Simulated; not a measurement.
# Be4C2, PBE: a self-consistent calculation at fixed positions

Program: an electronic-structure code (development build), plane waves with its own PAW datasets. The cell is strained, with displaced atoms. It was generated, and needn't be a real material.

## Input

Lengths are in Å, energies in eV and positions fractional. Keys for the starting density, mixing and convergence are left out.

```yaml
crystal:
  lattice:
    - [-4.288685, 2.23973, 2.149022]
    - [2.146111, -0.080146, 2.232705]
    - [2.075637, 2.111993, -0.009673]
  atoms:
    - { symbol: Be, position: [0.149147, 0.361859, 0.41842] }
    - { symbol: Be, position: [0.643388, 0.853743, 0.861807] }
    - { symbol: Be, position: [0.385706, 0.157932, 0.145782] }
    - { symbol: Be, position: [0.876119, 0.645701, 0.653995] }
    - { symbol: C, position: [0.010498, 0.032872, 0.010087] }
    - { symbol: C, position: [0.482783, 0.521114, 0.507088] }
kpoints:
  mp_grid: { grid: [4, 7, 7], shift: [0.0, 0.0, 0.5] }
magnetization:
  spin_polarized: false
scf:
  occupations: { method: fermi_dirac, width: 0.0226 }
  lower_state_search: "off"
hamiltonian:
  pseudopotentials: { kind: paw }
  xc: pbe
basis:
  ecutwfc: 420
```

## Result

- Free energy: -873.5300 eV per cell, -145.5883 eV per atom (its zero depends on the PAW datasets)
- Energy extrapolated to zero smearing: -873.5300 eV per cell
- Valence electrons: 16
- k-points at the start of the run: 99
- Spin: not polarised

Electrons near each atom are the smooth valence density's integral over a sphere (radii in Å: Be 1.31, C 1.06). The spheres may overlap, only waves up to 11 Å⁻¹ are summed, and the values aren't ionic charges.

| Atom | Electrons |
|---|---|
| Be 1 | 3.42 |
| Be 2 | 3.13 |
| Be 3 | 3.32 |
| Be 4 | 3.01 |
| C 5 | 4.15 |
| C 6 | 4.23 |

Long-wave Fourier components of the smooth valence density, as its integral over the cell times exp(-iG·r), in electrons:

| h k l | d, Å | Re | Im |
|---|---|---|---|
| 1 0 0 | 5.016 | -0.07 | -0.59 |
| 0 1 0 | 2.697 | -0.10 | -0.19 |
| 0 0 1 | 2.587 | -0.09 | 0.11 |
| 1 -1 0 | 2.579 | 4.51 | 0.81 |
| 1 -1 -1 | 2.549 | 0.11 | -0.35 |
| 2 0 0 | 2.508 | 3.81 | 0.24 |
| 1 0 -1 | 2.468 | 4.00 | 0.29 |
| 0 1 1 | 2.454 | 3.50 | -0.85 |
| 1 1 0 | 2.213 | 2.33 | -0.38 |
| 1 0 1 | 2.162 | 2.33 | 0.10 |
| 2 -1 -1 | 2.126 | 2.17 | 0.84 |
| 2 -1 0 | 2.030 | 0.06 | -0.37 |
| 1 1 1 | 1.970 | -0.01 | -0.34 |
| 2 0 -1 | 1.967 | -0.01 | -0.38 |

This state isn't known to be the ground state.
